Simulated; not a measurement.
# F4Ge, a composed functional: a self-consistent calculation at fixed positions

Program: an electronic-structure code (development build), plane waves with its own PAW datasets. The cell matches entry 1530188 of the Crystallography Open Database, at 0.980 times its volume per atom.

## Input

Lengths are in Å, energies in eV and positions fractional. Keys for the starting density, mixing and convergence are left out.

```yaml
crystal:
  lattice:
    - [-2.724026, 2.724026, 2.724026]
    - [2.724026, -2.724026, 2.724026]
    - [2.724026, 2.724026, -2.724026]
  atoms:
    - { symbol: F, position: [0.3496, 0.3496, 0.3496] }
    - { symbol: F, position: [0.6504, 0.0, 0.0] }
    - { symbol: F, position: [0.0, 0.0, 0.6504] }
    - { symbol: F, position: [0.0, 0.6504, 0.0] }
    - { symbol: Ge, position: [0.0, 0.0, 0.0] }
kpoints:
  mp_grid: { grid: [5, 5, 5], shift: [0.0, 0.0, 0.0] }
magnetization:
  spin_polarized: false
scf:
  occupations: { method: gaussian, width: 0.0101 }
  lower_state_search: "off"
hamiltonian:
  pseudopotentials: { kind: paw }
  xc: { exchange: rpbe, correlation: vwn5 }
basis:
  ecutwfc: 420
```

## Result

- Free energy: -7616.6374 eV per cell, -1523.3275 eV per atom (its zero depends on the PAW datasets)
- Energy extrapolated to zero smearing: -7616.6374 eV per cell
- Valence electrons: 42
- k-points at the start of the run: 10
- Spin: not polarised

Electrons near each atom are the smooth valence density's integral over a sphere (radii in Å: F 0.96, Ge 1.40). The spheres may overlap, only waves up to 11 Å⁻¹ are summed, and the values aren't ionic charges.

| Atom | Electrons |
|---|---|
| F 1 | 6.83 |
| F 2 | 6.83 |
| F 3 | 6.83 |
| F 4 | 6.83 |
| Ge 5 | 16.42 |

Long-wave Fourier components of the smooth valence density, as its integral over the cell times exp(-iG·r), in electrons:

| h k l | d, Å | Re | Im |
|---|---|---|---|
| 0 0 1 | 3.852 | 15.5 | 0.00 |
| 0 1 0 | 3.852 | 15.5 | 0.00 |
| 0 1 -1 | 3.852 | 15.5 | 0.00 |
| 1 0 0 | 3.852 | 15.5 | 0.00 |
| 1 0 -1 | 3.852 | 15.5 | 0.00 |
| 1 -1 0 | 3.852 | 15.5 | 0.00 |
| 1 1 -1 | 2.724 | -3.11 | 0.00 |
| 1 -1 1 | 2.724 | -3.11 | 0.00 |
| 1 -1 -1 | 2.724 | -3.11 | 0.00 |
| 0 2 -1 | 2.224 | 5.80 | -11.6 |
| 1 1 0 | 2.224 | 5.80 | 11.6 |
| 1 1 -2 | 2.224 | 5.80 | 11.6 |
| 2 0 -1 | 2.224 | 5.80 | -11.6 |
| 0 1 1 | 2.224 | 5.80 | 11.6 |

This state isn't known to be the ground state.
